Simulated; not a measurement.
# Cu2Ga2S4, r2SCAN: a self-consistent calculation at fixed positions

Program: an electronic-structure code (development build), plane waves with its own PAW datasets. The cell matches entry 9009928 of the Crystallography Open Database, at 1.018 times its volume per atom.

## Input

Lengths are in Å, energies in eV and positions fractional. Keys for the starting density, mixing and convergence are left out.

```yaml
crystal:
  lattice:
    - [0.0, 5.382595, 0.0]
    - [5.382595, 0.0, 0.0]
    - [2.691297, 2.691297, -5.270939]
  atoms:
    - { symbol: Cu, position: [0.0, 0.0, 0.0] }
    - { symbol: Cu, position: [0.75, 0.25, 0.5] }
    - { symbol: Ga, position: [0.5, 0.5, 0.0] }
    - { symbol: Ga, position: [0.25, 0.75, 0.5] }
    - { symbol: S, position: [0.375, 0.397, 0.75] }
    - { symbol: S, position: [0.603, 0.125, 0.25] }
    - { symbol: S, position: [0.875, 0.853, 0.75] }
    - { symbol: S, position: [0.147, 0.625, 0.25] }
kpoints:
  mp_grid: { grid: [4, 4, 4], shift: [0.0, 0.0, 0.0] }
magnetization:
  spin_polarized: false
scf:
  occupations: { method: fermi_dirac }
  lower_state_search: "off"
hamiltonian:
  pseudopotentials: { kind: paw }
  xc: r2scan
basis:
  ecutwfc: 500
```

## Result

- Free energy: -24471.6814 eV per cell, -3058.9602 eV per atom (its zero depends on the PAW datasets)
- Energy extrapolated to zero smearing: -24471.6814 eV per cell
- Valence electrons: 88
- k-points at the start of the run: 13
- Spin: not polarised

Electrons near each atom are the smooth valence density's integral over a sphere (radii in Å: Cu 1.40, Ga 1.40, S 1.32). The spheres may overlap, only waves up to 11 Å⁻¹ are summed, and the values aren't ionic charges.

| Atom | Electrons |
|---|---|
| Cu 1 | 18.57 |
| Cu 2 | 18.57 |
| Ga 3 | 12.49 |
| Ga 4 | 12.49 |
| S 5 | 5.51 |
| S 6 | 5.51 |
| S 7 | 5.51 |
| S 8 | 5.51 |

Long-wave Fourier components of the smooth valence density, as its integral over the cell times exp(-iG·r), in electrons:

| h k l | d, Å | Re | Im |
|---|---|---|---|
| 0 1 1 | 4.794 | 5.20 | 5.20 |
| 1 0 1 | 4.794 | 5.20 | -5.20 |
| 0 1 0 | 4.794 | 5.20 | -5.20 |
| 1 0 0 | 4.794 | 5.20 | 5.20 |
| 1 1 2 | 3.086 | 47.8 | -11.0 |
| 1 -1 1 | 3.086 | 47.8 | 11.0 |
| 1 -1 -1 | 3.086 | 47.8 | -11.0 |
| 1 1 0 | 3.086 | 47.8 | 11.0 |
| 0 1 2 | 2.942 | 6.11 | -6.11 |
| 1 0 2 | 2.942 | 6.11 | 6.11 |
| 0 1 -1 | 2.942 | 6.11 | 6.11 |
| 1 0 -1 | 2.942 | 6.11 | -6.11 |
| 0 2 1 | 2.691 | 36.4 | 0.00 |
| 2 0 1 | 2.691 | 36.4 | 0.00 |

This state isn't known to be the ground state.
